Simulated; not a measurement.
# SnGdLi2S4, r2SCAN: a self-consistent calculation at fixed positions

Program: an electronic-structure code (development build), plane waves with its own PAW datasets. The cell is a known structure type with other elements put in, at an estimated volume. It was generated, and needn't be a real material.

## Input

Lengths are in Å, energies in eV and positions fractional. Keys for the starting density, mixing and convergence are left out.

```yaml
crystal:
  lattice:
    - [-3.29464552, 3.29464552, 3.91755581]
    - [3.29464552, -3.29464552, 3.91755581]
    - [3.29464552, 3.29464552, -3.91755581]
  atoms:
    - { symbol: Sn, position: [0.0, 0.0, 0.0] }
    - { symbol: Gd, position: [0.5, 0.5, 0.0] }
    - { symbol: Li, position: [0.25, 0.75, 0.5] }
    - { symbol: Li, position: [0.75, 0.25, 0.5] }
    - { symbol: S, position: [0.03526, 0.03526, 0.4132] }
    - { symbol: S, position: [0.96474, 0.37794, 0.0] }
    - { symbol: S, position: [0.62206, 0.62206, 0.5868] }
    - { symbol: S, position: [0.37794, 0.96474, 0.0] }
kpoints:
  mp_grid: { grid: [4, 4, 4], shift: [0.0, 0.0, 0.0] }
magnetization:
  spin_polarized: false
scf:
  occupations: { method: methfessel_paxton, width: 0.0849 }
hamiltonian:
  pseudopotentials: { kind: paw }
  xc: r2scan
basis:
  ecutwfc: 500
```

## Result

- Free energy: -19421.3865 eV per cell, -2427.6733 eV per atom (its zero depends on the PAW datasets)
- Energy extrapolated to zero smearing: -19421.3866 eV per cell
- Valence electrons: 62
- k-points at the start of the run: 36 (the crystal's symmetry wasn't imposed)
- Spin: not polarised

Electrons near each atom are the smooth valence density's integral over a sphere (radii in Å: Sn 1.40, Gd 1.40, Li 1.40, S 1.32). The spheres may overlap, only waves up to 11 Å⁻¹ are summed, and the values aren't ionic charges.

| Atom | Electrons |
|---|---|
| Sn 1 | 12.53 |
| Gd 2 | 15.78 |
| Li 3 | 2.85 |
| Li 4 | 2.85 |
| S 5 | 5.44 |
| S 6 | 5.44 |
| S 7 | 5.44 |
| S 8 | 5.44 |

Long-wave Fourier components of the smooth valence density, as its integral over the cell times exp(-iG·r), in electrons:

| h k l | d, Å | Re | Im |
|---|---|---|---|
| 0 1 0 | 5.043 | -0.94 | 0.00 |
| 1 0 -1 | 5.043 | -0.95 | 0.00 |
| 0 1 -1 | 5.043 | -0.95 | 0.00 |
| 1 0 0 | 5.043 | -0.94 | 0.00 |
| 0 0 1 | 4.659 | 21.2 | -0.01 |
| 1 -1 0 | 4.659 | 21.2 | 0.00 |
| 1 1 -1 | 3.918 | 9.85 | 0.00 |
| 1 -1 -1 | 3.295 | 13.3 | -0.01 |
| 1 -1 1 | 3.295 | 13.3 | 0.00 |
| 0 2 -1 | 2.998 | 22.0 | 8.39 |
| 1 1 0 | 2.998 | 22.0 | -8.39 |
| 1 1 -2 | 2.998 | 22.1 | -8.39 |
| 2 0 -1 | 2.998 | 22.0 | 8.39 |
| 0 1 1 | 2.758 | -3.39 | -4.12 |

This state isn't known to be the ground state.
